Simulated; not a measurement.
# B2Pu, PBE: a self-consistent calculation at fixed positions

Program: an electronic-structure code (development build), plane waves with its own PAW datasets. The cell is a known structure type with other elements put in, at an estimated volume. It was generated, and needn't be a real material.

## Input

Lengths are in Å, energies in eV and positions fractional. Keys for the starting density, mixing and convergence are left out.

```yaml
crystal:
  lattice:
    - [1.629592, 2.822536, 0.0]
    - [-1.629592, 2.822536, 0.0]
    - [0.0, 0.0, 4.093288]
  atoms:
    - { symbol: B, position: [0.3333, 0.3334, 0.5] }
    - { symbol: B, position: [0.6666, 0.6667, 0.5] }
    - { symbol: Pu, position: [0.0, 0.0, 0.0] }
kpoints:
  mp_grid: { grid: [6, 6, 5], shift: [0.0, 0.0, 0.5] }
magnetization:
  spin_polarized: false
scf:
  occupations: { method: cold, width: 0.1178 }
  lower_state_search: "off"
hamiltonian:
  pseudopotentials: { kind: paw }
  xc: pbe
basis:
  ecutwfc: 420
```

## Result

- Free energy: -15383.4884 eV per cell, -5127.8295 eV per atom (its zero depends on the PAW datasets)
- Energy extrapolated to zero smearing: -15383.4875 eV per cell
- Valence electrons: 22
- k-points at the start of the run: 39
- Spin: not polarised

Electrons near each atom are the smooth valence density's integral over a sphere (radii in Å: B 1.15, Pu 1.40). The spheres may overlap, only waves up to 11 Å⁻¹ are summed, and the values aren't ionic charges.

| Atom | Electrons |
|---|---|
| B 1 | 2.95 |
| B 2 | 2.95 |
| Pu 3 | 13.37 |

Long-wave Fourier components of the smooth valence density, as the integral over the cell of the density times exp(-iG·r), in electrons:

| h k l | d, Å | Re | Im |
|---|---|---|---|
| 0 0 1 | 4.093 | 6.31 | 0.00 |
| 0 1 0 | 2.822 | 5.43 | 0.00 |
| 1 0 0 | 2.822 | 5.43 | 0.00 |
| 1 1 0 | 2.822 | 5.43 | 0.00 |
| 0 1 1 | 2.324 | 5.56 | 0.00 |
| 0 1 -1 | 2.324 | 5.56 | 0.00 |
| 1 0 1 | 2.324 | 5.56 | 0.00 |
| 1 0 -1 | 2.324 | 5.56 | 0.00 |
| 1 1 1 | 2.324 | 5.56 | 0.00 |
| 1 1 -1 | 2.324 | 5.56 | 0.00 |
| 0 0 2 | 2.047 | 4.65 | 0.00 |
| 0 1 2 | 1.657 | 1.66 | 0.00 |
| 0 1 -2 | 1.657 | 1.66 | 0.00 |
| 1 0 2 | 1.657 | 1.66 | 0.00 |

This state isn't known to be the ground state.
